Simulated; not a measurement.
# Bi2Fe2O6, r2SCAN +U: a self-consistent calculation at fixed positions

Program: an electronic-structure code (development build), plane waves with its own PAW datasets. The cell is a slab in vacuum. It was generated, and needn't be a real material.

## Input

Lengths are in Å, energies in eV and positions fractional. Keys for the starting density, mixing and convergence are left out.

```yaml
crystal:
  lattice:
    - [5.587044, 0.0, 0.0]
    - [2.792609, 4.842159, 0.0]
    - [0.0, 0.0, 20.75767827]
  atoms:
    - { symbol: Bi, position: [0.740772, 0.744875, 0.55577771] }
    - { symbol: Bi, position: [0.412354, 0.433598, 0.4434547] }
    - { symbol: Fe, position: [0.094203, 0.092922, 0.48279324], spin: 4.0 }
    - { symbol: Fe, position: [0.404263, 0.447978, 0.59051297], spin: 4.0 }
    - { symbol: O, position: [0.1698, 0.338738, 0.52433571] }
    - { symbol: O, position: [0.713926, 0.236453, 0.52664367] }
    - { symbol: O, position: [0.322938, 0.739465, 0.52425175] }
    - { symbol: O, position: [0.394715, 0.996065, 0.41317263] }
    - { symbol: O, position: [0.985899, 0.879973, 0.41695259] }
    - { symbol: O, position: [0.860636, 0.411594, 0.40948703] }
kpoints:
  mp_grid: { grid: [4, 4, 1], shift: [0.0, 0.0, 0.0] }
magnetization:
  spin_polarized: true
scf:
  occupations: { method: fermi_dirac, width: 0.0304 }
  lower_state_search: full
hamiltonian:
  pseudopotentials: { kind: paw }
  xc: r2scan
  hubbard:
    projectors: all-electron-ortho-atomic
    sites: [{ species: Fe, l: d, u_eff: 6.96 }]
efield:
  axis: 3
  dipole_correction: true
basis:
  ecutwfc: 500
```

## Result

- Free energy: -37188.9255 eV per cell, -3718.8926 eV per atom (its zero depends on the PAW datasets)
- Energy extrapolated to zero smearing: -37188.9244 eV per cell
- Valence electrons: 98
- k-points at the start of the run: 10
- Spin: collinear
- Total spin moment of the cell: about 2.0 μB

Electrons near each atom are the smooth valence density's integral over a sphere (radii in Å: Bi 1.40, Fe 1.40, O 0.95). The spheres may overlap, only waves up to 11 Å⁻¹ are summed, and the values aren't ionic charges. The spin moments are the program's own, from other spheres that don't overlap.

| Atom | Electrons | Spin moment, μB |
|---|---|---|
| Bi 1 | 12.51 | -0.15 |
| Bi 2 | 12.54 | 0.00 |
| Fe 3 | 15.82 | 3.89 |
| Fe 4 | 15.18 | -3.43 |
| O 5 | 5.73 | -0.02 |
| O 6 | 5.69 | -0.04 |
| O 7 | 5.75 | -0.03 |
| O 8 | 5.37 | 0.92 |
| O 9 | 5.38 | 0.88 |
| O 10 | 5.33 | 0.99 |

Long-wave Fourier components of the smooth valence density, as its integral over the cell times exp(-iG·r), in electrons:

| h k l | d, Å | Re | Im |
|---|---|---|---|
| 0 0 1 | 20.758 | -89.7 | 0.16 |
| 0 0 2 | 10.379 | 67.5 | -0.30 |
| 0 0 3 | 6.919 | -38.6 | 0.59 |
| 0 0 4 | 5.189 | 11.1 | -1.26 |
| 0 1 0 | 4.842 | -10.1 | -8.74 |
| 1 0 0 | 4.840 | -6.51 | -12.8 |
| 1 1 0 | 4.839 | 11.9 | 1.72 |
| 0 1 1 | 4.716 | 5.42 | 0.95 |
| 0 1 -1 | 4.716 | 10.5 | 15.9 |
| 1 0 1 | 4.713 | 3.67 | 5.40 |
| 1 0 -1 | 4.713 | 5.80 | 18.8 |
| 1 1 1 | 4.713 | -17.4 | -0.80 |
| 1 1 -1 | 4.713 | -4.73 | 0.12 |
| 0 1 2 | 4.388 | 2.70 | 4.82 |

This state isn't known to be the ground state.
